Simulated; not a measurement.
# Rh2Ge, a composed functional: a self-consistent calculation at fixed positions

Program: an electronic-structure code (development build), plane waves with its own PAW datasets. The cell is a known structure type with other elements put in, then strained and with its atoms displaced. It was generated, and needn't be a real material.

## Input

Lengths are in Å, energies in eV and positions fractional. Keys for the starting density, mixing and convergence are left out.

```yaml
crystal:
  lattice:
    - [-0.046719, 2.638404, 2.609468]
    - [2.787409, -0.02692, 2.589669]
    - [2.733416, 2.564612, 0.027074]
  atoms:
    - { symbol: Rh, position: [0.247817, 0.262709, 0.237335] }
    - { symbol: Rh, position: [0.745971, 0.768857, 0.721621] }
    - { symbol: Ge, position: [0.982979, 0.014022, 0.98414] }
kpoints:
  mp_grid: { grid: [4, 4, 4], shift: [0, 0, 0] }
magnetization:
  spin_polarized: false
scf:
  occupations: { method: methfessel_paxton, width: 0.0733 }
hamiltonian:
  pseudopotentials: { kind: paw }
  xc:
    exchange: hjs_pbesol
    correlation: pbesol
    exx: { coeff: 0.236, omega: 0.165 }
basis:
  ecutwfc: 420
```

## Result

The hybrid ran on the mesh above. Its free energy and density were then corrected to a 6×6×6 mesh, by adding the change that a PBEsol run showed between the two meshes.

- Free energy: -16979.8208 eV per cell, -5659.9403 eV per atom (its zero depends on the PAW datasets)
- Valence electrons: 48
- k-points at the start of the run: 36
- Spin: not polarised

Electrons near each atom are the smooth valence density's integral over a sphere (radii in Å: Rh 1.40, Ge 1.40). The spheres may overlap, only waves up to 11 Å⁻¹ are summed, and the values aren't ionic charges.

| Atom | Electrons |
|---|---|
| Rh 1 | 17.05 |
| Rh 2 | 17.07 |
| Ge 3 | 14.70 |

Long-wave Fourier components of the smooth valence density, as its integral over the cell times exp(-iG·r), in electrons:

| h k l | d, Å | Re | Im |
|---|---|---|---|
| 1 0 0 | 3.122 | 9.71 | 1.05 |
| 0 1 0 | 3.088 | 10.2 | -0.91 |
| 1 1 1 | 3.053 | 10.5 | 1.19 |
| 0 0 1 | 3.009 | 8.54 | 0.82 |
| 0 1 1 | 2.782 | -10.8 | -0.49 |
| 1 0 1 | 2.613 | -9.92 | -0.95 |
| 1 1 0 | 2.586 | -9.74 | 1.67 |
| 1 -1 0 | 1.941 | 19.6 | 2.89 |
| 1 2 1 | 1.897 | 19.2 | -0.40 |
| 1 0 -1 | 1.891 | 19.1 | -1.27 |
| 1 1 2 | 1.870 | 18.5 | 3.61 |
| 2 1 1 | 1.855 | 18.4 | 2.35 |
| 0 1 -1 | 1.822 | 17.7 | -3.83 |
| 1 -1 -1 | 1.675 | 5.91 | 0.59 |

This state isn't known to be the ground state.
